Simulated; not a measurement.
# MgS, PBE: a self-consistent calculation at fixed positions

Program: an electronic-structure code (development build), plane waves with its own PAW datasets. The cell is strained, with displaced atoms. It was generated, and needn't be a real material.

## Input

Lengths are in Å, energies in eV and positions fractional. Keys for the starting density, mixing and convergence are left out.

```yaml
crystal:
  lattice:
    - [-0.006697, 2.610988, 2.649833]
    - [2.623758, 0.003191, 2.639945]
    - [2.614949, 2.592291, 0.012]
  atoms:
    - { symbol: Mg, position: [0.019369, 0.00427, 0.009005] }
    - { symbol: S, position: [0.477691, 0.488521, 0.518541] }
kpoints:
  mp_grid: { grid: [6, 6, 6], shift: [0.0, 0.5, 0.5] }
magnetization:
  spin_polarized: false
scf:
  occupations: { method: cold, width: 0.0132 }
  lower_state_search: "off"
hamiltonian:
  pseudopotentials: { kind: paw }
  xc: pbe
basis:
  ecutwfc: 420
```

## Result

- Free energy: -2828.7117 eV per cell, -1414.3559 eV per atom (its zero depends on the PAW datasets)
- Energy extrapolated to zero smearing: -2828.7117 eV per cell
- Valence electrons: 16
- k-points at the start of the run: 108
- Spin: not polarised

Electrons near each atom are the smooth valence density's integral over a sphere (radii in Å: Mg 1.40, S 1.32). The spheres may overlap, only waves up to 11 Å⁻¹ are summed, and the values aren't ionic charges.

| Atom | Electrons |
|---|---|
| Mg 1 | 8.98 |
| S 2 | 5.46 |

Long-wave Fourier components of the smooth valence density, as its integral over the cell times exp(-iG·r), in electrons:

| h k l | d, Å | Re | Im |
|---|---|---|---|
| 1 0 0 | 3.039 | 4.30 | -1.28 |
| 1 1 1 | 3.029 | 4.20 | -1.75 |
| 0 1 0 | 3.024 | 4.34 | -0.40 |
| 0 0 1 | 3.010 | 4.36 | -0.08 |
| 1 1 0 | 2.639 | 8.60 | -0.56 |
| 0 1 1 | 2.623 | 8.65 | -0.65 |
| 1 0 1 | 2.600 | 8.50 | -1.13 |
| 1 2 1 | 1.861 | 5.85 | -1.18 |
| 2 1 1 | 1.860 | 5.69 | -1.65 |
| 1 0 -1 | 1.859 | 5.97 | -0.23 |
| 1 -1 0 | 1.852 | 5.94 | -0.49 |
| 0 1 -1 | 1.844 | 5.92 | 0.25 |
| 1 1 2 | 1.841 | 5.74 | -1.42 |
| 2 1 0 | 1.592 | 4.64 | -1.32 |

This state isn't known to be the ground state.
